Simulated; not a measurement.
# Mo4Co12, revPBE: a self-consistent calculation at fixed positions

Program: an electronic-structure code (development build), plane waves with its own PAW datasets. The cell is a slab in vacuum. It was generated, and needn't be a real material.

## Input

Lengths are in Å, energies in eV and positions fractional. Keys for the starting density, mixing and convergence are left out.

```yaml
crystal:
  lattice:
    - [4.981114, 0.0, 0.0]
    - [0.057704, -3.942733, 0.0]
    - [0.0, 0.0, 20.381707]
  atoms:
    - { symbol: Mo, position: [0.507092, 0.242509, 0.069617] }
    - { symbol: Mo, position: [0.007811, 0.268007, 0.288432] }
    - { symbol: Mo, position: [0.000382, 0.756094, 0.142562] }
    - { symbol: Mo, position: [0.504075, 0.769525, 0.356512] }
    - { symbol: Co, position: [0.250306, 0.26819, 0.1818] }
    - { symbol: Co, position: [0.777987, 0.261803, 0.396821] }
    - { symbol: Co, position: [0.511743, 0.75129, 0.144096] }
    - { symbol: Co, position: [0.012822, 0.772447, 0.3631] }
    - { symbol: Co, position: [0.752925, 0.237783, 0.175832] }
    - { symbol: Co, position: [0.254469, 0.253376, 0.39762] }
    - { symbol: Co, position: [0.237734, 0.732643, 0.034808] }
    - { symbol: Co, position: [0.755306, 0.744719, 0.248083] }
    - { symbol: Co, position: [0.003685, 0.242301, 0.069944] }
    - { symbol: Co, position: [0.493434, 0.257445, 0.284814] }
    - { symbol: Co, position: [0.751676, 0.744969, 0.032555] }
    - { symbol: Co, position: [0.260783, 0.736157, 0.251101] }
kpoints:
  mp_grid: { grid: [4, 5, 1], shift: [0.5, 0.5, 0.0] }
magnetization:
  spin_polarized: false
scf:
  occupations: { method: cold, width: 0.171 }
  lower_state_search: "off"
hamiltonian:
  pseudopotentials: { kind: paw }
  xc: revpbe
basis:
  ecutwfc: 420
```

## Result

- Free energy: -81392.2958 eV per cell, -5087.0185 eV per atom (its zero depends on the PAW datasets)
- Energy extrapolated to zero smearing: -81392.2853 eV per cell
- Valence electrons: 260
- k-points at the start of the run: 10
- Spin: not polarised

Electrons near each atom are the smooth valence density's integral over a sphere (radii in Å: Mo 1.40, Co 1.39). The spheres may overlap, only waves up to 11 Å⁻¹ are summed, and the values aren't ionic charges.

| Atom | Electrons |
|---|---|
| Mo 1 | 13.04 |
| Mo 2 | 13.22 |
| Mo 3 | 13.29 |
| Mo 4 | 13.04 |
| Co 5 | 17.44 |
| Co 6 | 16.91 |
| Co 7 | 17.43 |
| Co 8 | 17.25 |
| Co 9 | 17.51 |
| Co 10 | 16.96 |
| Co 11 | 16.97 |
| Co 12 | 17.43 |
| Co 13 | 17.29 |
| Co 14 | 17.48 |
| Co 15 | 16.97 |
| Co 16 | 17.54 |

Long-wave Fourier components of the smooth valence density, as its integral over the cell times exp(-iG·r), in electrons:

| h k l | d, Å | Re | Im |
|---|---|---|---|
| 0 0 1 | 20.382 | 41.0 | -182 |
| 0 0 2 | 10.191 | -34.4 | -17.2 |
| 0 0 3 | 6.794 | 29.8 | -40.6 |
| 0 0 4 | 5.095 | -18.7 | -21.3 |
| 1 0 0 | 4.981 | 3.35 | -1.03 |
| 1 0 1 | 4.838 | -2.81 | 4.19 |
| 1 0 -1 | 4.838 | 0.00 | 1.35 |
| 1 0 2 | 4.475 | 13.9 | 6.80 |
| 1 0 -2 | 4.475 | 6.65 | -3.19 |
| 0 0 5 | 4.076 | 31.7 | -16.5 |
| 1 0 3 | 4.017 | 9.24 | -16.2 |
| 1 0 -3 | 4.017 | 5.88 | 10.2 |
| 0 1 0 | 3.943 | -2.49 | -0.09 |
| 0 1 1 | 3.871 | -5.91 | 23.0 |

This state isn't known to be the ground state.
